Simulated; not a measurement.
# FeRh5, a composed functional: a self-consistent calculation at fixed positions

Program: an electronic-structure code (development build), plane waves with its own PAW datasets. The system is an isolated atom, molecule or cluster in a periodic box.

## Input

Lengths are in Å, energies in eV and positions fractional. Keys for the starting density, mixing and convergence are left out.

```yaml
crystal:
  lattice:
    - [15.227061, 0.0, 0.0]
    - [0.0, 15.227061, 0.0]
    - [0.0, 0.0, 15.227061]
  atoms:
    - { symbol: Fe, position: [0.5, 0.5, 0.5], spin: 4 }
    - { symbol: Rh, position: [0.637774316, 0.5, 0.524934395], spin: 1 }
    - { symbol: Rh, position: [0.362225684, 0.5, 0.524934395], spin: 1 }
    - { symbol: Rh, position: [0.5, 0.5, 0.362940577], spin: 1 }
    - { symbol: Rh, position: [0.5, 0.637607225, 0.52498756], spin: 1 }
    - { symbol: Rh, position: [0.5, 0.362392775, 0.52498756], spin: 1 }
kpoints:
  mp_grid: { grid: [1, 1, 1], shift: [0.0, 0.0, 0.0] }
magnetization:
  spin_polarized: true
scf:
  occupations: { method: fermi_dirac }
hamiltonian:
  pseudopotentials: { kind: paw }
  xc: { exchange: b88, correlation: lyp }
total_charge: -1
basis:
  ecutwfc: 420
```

## Result

- Free energy: -36561.9495 eV per cell, -6093.6582 eV per atom (its zero depends on the PAW datasets)
- Energy extrapolated to zero smearing: -36561.6779 eV per cell
- Valence electrons: 102
- k-points at the start of the run: 1
- Spin: collinear
- Total spin moment of the cell: about 5.2 μB

Electrons near each atom are the smooth valence density's integral over a sphere (radii in Å: Fe 1.40, Rh 1.40). The spheres may overlap, only waves up to 11 Å⁻¹ are summed, and the values aren't ionic charges. The spin moments are the program's own, from other spheres that don't overlap.

| Atom | Electrons | Spin moment, μB |
|---|---|---|
| Fe 1 | 17.53 | 1.34 |
| Rh 2 | 16.07 | 0.59 |
| Rh 3 | 16.07 | 0.59 |
| Rh 4 | 16.10 | 0.06 |
| Rh 5 | 16.07 | 0.59 |
| Rh 6 | 16.07 | 0.59 |

Long-wave Fourier components of the smooth valence density, as its integral over the cell times exp(-iG·r), in electrons:

| h k l | d, Å | Re | Im |
|---|---|---|---|
| 0 0 1 | 15.227 | -93.2 | -2.19 |
| 0 1 0 | 15.227 | -88.0 | 0.00 |
| 1 0 0 | 15.227 | -88.0 | 0.00 |
| 0 1 1 | 10.767 | 79.9 | 3.94 |
| 0 1 -1 | 10.767 | 79.9 | -3.94 |
| 1 0 1 | 10.767 | 79.8 | 3.94 |
| 1 0 -1 | 10.767 | 79.8 | -3.94 |
| 1 1 0 | 10.767 | 74.6 | 0.00 |
| 1 -1 0 | 10.767 | 74.6 | 0.00 |
| 1 1 1 | 8.791 | -67.1 | -5.61 |
| 1 1 -1 | 8.791 | -67.1 | 5.61 |
| 1 -1 1 | 8.791 | -67.1 | -5.61 |
| 1 -1 -1 | 8.791 | -67.1 | 5.61 |
| 0 0 2 | 7.614 | 72.6 | -3.78 |

This state isn't known to be the ground state.
